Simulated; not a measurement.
# N4Li4H8, a composed functional: a self-consistent calculation at fixed positions

Program: an electronic-structure code (development build), plane waves with its own PAW datasets. The cell matches entry 4124005 of the Crystallography Open Database, at 0.986 times its volume per atom.

## Input

Lengths are in Å, energies in eV and positions fractional. Keys for the starting density, mixing and convergence are left out.

```yaml
crystal:
  lattice:
    - [-2.50953993, 2.50953993, 5.08874644]
    - [2.50953993, -2.50953993, 5.08874644]
    - [2.50953993, 2.50953993, -5.08874644]
  atoms:
    - { symbol: "N", position: [0.641, 0.653, 0.52] }
    - { symbol: "N", position: [0.347, 0.867, 0.988] }
    - { symbol: "N", position: [0.133, 0.121, 0.48] }
    - { symbol: "N", position: [0.879, 0.359, 0.012] }
    - { symbol: Li, position: [0.503, 0.003, 0.5] }
    - { symbol: Li, position: [0.997, 0.497, 0.5] }
    - { symbol: H, position: [0.532, 0.512, 0.28] }
    - { symbol: H, position: [0.488, 0.768, 0.02] }
    - { symbol: H, position: [0.232, 0.252, 0.72] }
    - { symbol: H, position: [0.748, 0.468, 0.98] }
    - { symbol: H, position: [0.626, 0.576, 0.59] }
    - { symbol: H, position: [0.424, 0.014, 0.05] }
    - { symbol: H, position: [0.986, 0.036, 0.41] }
    - { symbol: H, position: [0.964, 0.374, 0.95] }
    - { symbol: Li, position: [0.0, 0.0, 0.0] }
    - { symbol: Li, position: [0.25, 0.75, 0.5] }
kpoints:
  mp_grid: { grid: [4, 4, 5], shift: [0.5, 0.5, 0.0] }
magnetization:
  spin_polarized: false
scf:
  occupations: { method: fermi_dirac }
  lower_state_search: "off"
hamiltonian:
  pseudopotentials: { kind: paw }
  xc:
    exchange: { pbe: { weight: 1.0, kappa: 1.18, mu: 0.1763 } }
    correlation: pbe
basis:
  ecutwfc: 420
```

## Result

- Free energy: -2472.7244 eV per cell, -154.5453 eV per atom (its zero depends on the PAW datasets)
- Energy extrapolated to zero smearing: -2472.7244 eV per cell
- Valence electrons: 40
- k-points at the start of the run: 40
- Spin: not polarised

Electrons near each atom are the smooth valence density's integral over a sphere (radii in Å: N 1.02, Li 1.40, H 0.66). The spheres may overlap, only waves up to 11 Å⁻¹ are summed, and the values aren't ionic charges.

| Atom | Electrons |
|---|---|
| N 1 | 5.61 |
| N 2 | 5.61 |
| N 3 | 5.61 |
| N 4 | 5.61 |
| Li 5 | 3.24 |
| Li 6 | 3.24 |
| H 7 | 1.34 |
| H 8 | 1.34 |
| H 9 | 1.34 |
| H 10 | 1.34 |
| H 11 | 1.26 |
| H 12 | 1.26 |
| H 13 | 1.26 |
| H 14 | 1.26 |
| Li 15 | 3.42 |
| Li 16 | 2.99 |

Long-wave Fourier components of the smooth valence density, as its integral over the cell times exp(-iG·r), in electrons:

| h k l | d, Å | Re | Im |
|---|---|---|---|
| 1 1 -1 | 5.089 | 5.64 | 0.00 |
| 0 1 0 | 4.502 | 2.15 | 2.15 |
| 0 1 -1 | 4.502 | 2.15 | -2.15 |
| 1 0 0 | 4.502 | 2.15 | -2.15 |
| 1 0 -1 | 4.502 | 2.15 | 2.15 |
| 0 0 1 | 3.549 | -3.16 | 0.00 |
| 1 -1 0 | 3.549 | -3.16 | 0.00 |
| 0 2 -1 | 2.911 | -0.01 | 16.6 |
| 1 1 0 | 2.911 | -0.01 | -16.6 |
| 1 1 -2 | 2.911 | -0.01 | -16.6 |
| 2 0 -1 | 2.911 | -0.01 | 16.6 |
| 1 2 -2 | 2.811 | 1.79 | 1.48 |
| 1 2 -1 | 2.811 | 1.79 | -1.48 |
| 2 1 -2 | 2.811 | 1.79 | -1.48 |

This state isn't known to be the ground state.
